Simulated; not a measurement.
# Zr2Fe4, a composed functional: a self-consistent calculation at fixed positions

Program: an electronic-structure code (development build), plane waves with its own PAW datasets. The cell is a known structure type with other elements put in, at an estimated volume. It was generated, and needn't be a real material.

## Input

Lengths are in Å, energies in eV and positions fractional. Keys for the starting density, mixing and convergence are left out.

```yaml
crystal:
  lattice:
    - [0.0, 3.529845, 3.529845]
    - [3.529845, 0.0, 3.529845]
    - [3.529845, 3.529845, 0.0]
  atoms:
    - { symbol: Zr, position: [0.0, 0.0, 0.0] }
    - { symbol: Zr, position: [0.25, 0.25, 0.25] }
    - { symbol: Fe, position: [0.625, 0.625, 0.625] }
    - { symbol: Fe, position: [0.125, 0.625, 0.625] }
    - { symbol: Fe, position: [0.625, 0.625, 0.125] }
    - { symbol: Fe, position: [0.625, 0.125, 0.625] }
kpoints:
  mp_grid: { grid: [3, 3, 3], shift: [0, 0, 0] }
magnetization:
  spin_polarized: false
scf:
  occupations: { method: fermi_dirac, width: 0.1186 }
hamiltonian:
  pseudopotentials: { kind: paw }
  xc: { preset: r2scan0, exx: 0.121 }
basis:
  ecutwfc: 500
```

## Result

The hybrid ran on the mesh above. Its free energy and density were then corrected to a 5×5×5 mesh, by adding the change that an r2SCAN run showed between the two meshes.

- Free energy: -26323.5520 eV per cell, -4387.2587 eV per atom (its zero depends on the PAW datasets)
- Valence electrons: 88
- k-points at the start of the run: 4
- Spin: not polarised

Electrons near each atom are the smooth valence density's integral over a sphere (radii in Å: Zr 1.40, Fe 1.40). The spheres may overlap, only waves up to 11 Å⁻¹ are summed, and the values aren't ionic charges.

| Atom | Electrons |
|---|---|
| Zr 1 | 10.00 |
| Zr 2 | 10.00 |
| Fe 3 | 15.99 |
| Fe 4 | 15.99 |
| Fe 5 | 15.99 |
| Fe 6 | 15.99 |

Long-wave Fourier components of the smooth valence density, as its integral over the cell times exp(-iG·r), in electrons:

| h k l | d, Å | Re | Im |
|---|---|---|---|
| 0 0 1 | 4.076 | -10.8 | 10.8 |
| 0 1 0 | 4.076 | -10.8 | 10.8 |
| 1 0 0 | 4.076 | -10.8 | 10.8 |
| 1 1 1 | 4.076 | -10.8 | -10.8 |
| 0 1 -1 | 2.496 | 9.11 | 0.00 |
| 1 0 -1 | 2.496 | 9.11 | 0.00 |
| 1 1 2 | 2.496 | 9.11 | 0.00 |
| 1 2 1 | 2.496 | 9.11 | 0.00 |
| 1 -1 0 | 2.496 | 9.11 | 0.00 |
| 2 1 1 | 2.496 | 9.11 | 0.00 |
| 0 1 2 | 2.129 | 16.1 | 16.1 |
| 0 2 1 | 2.129 | 16.1 | 16.1 |
| 1 0 2 | 2.129 | 16.1 | 16.1 |
| 1 1 -1 | 2.129 | 16.1 | -16.1 |

This state isn't known to be the ground state.
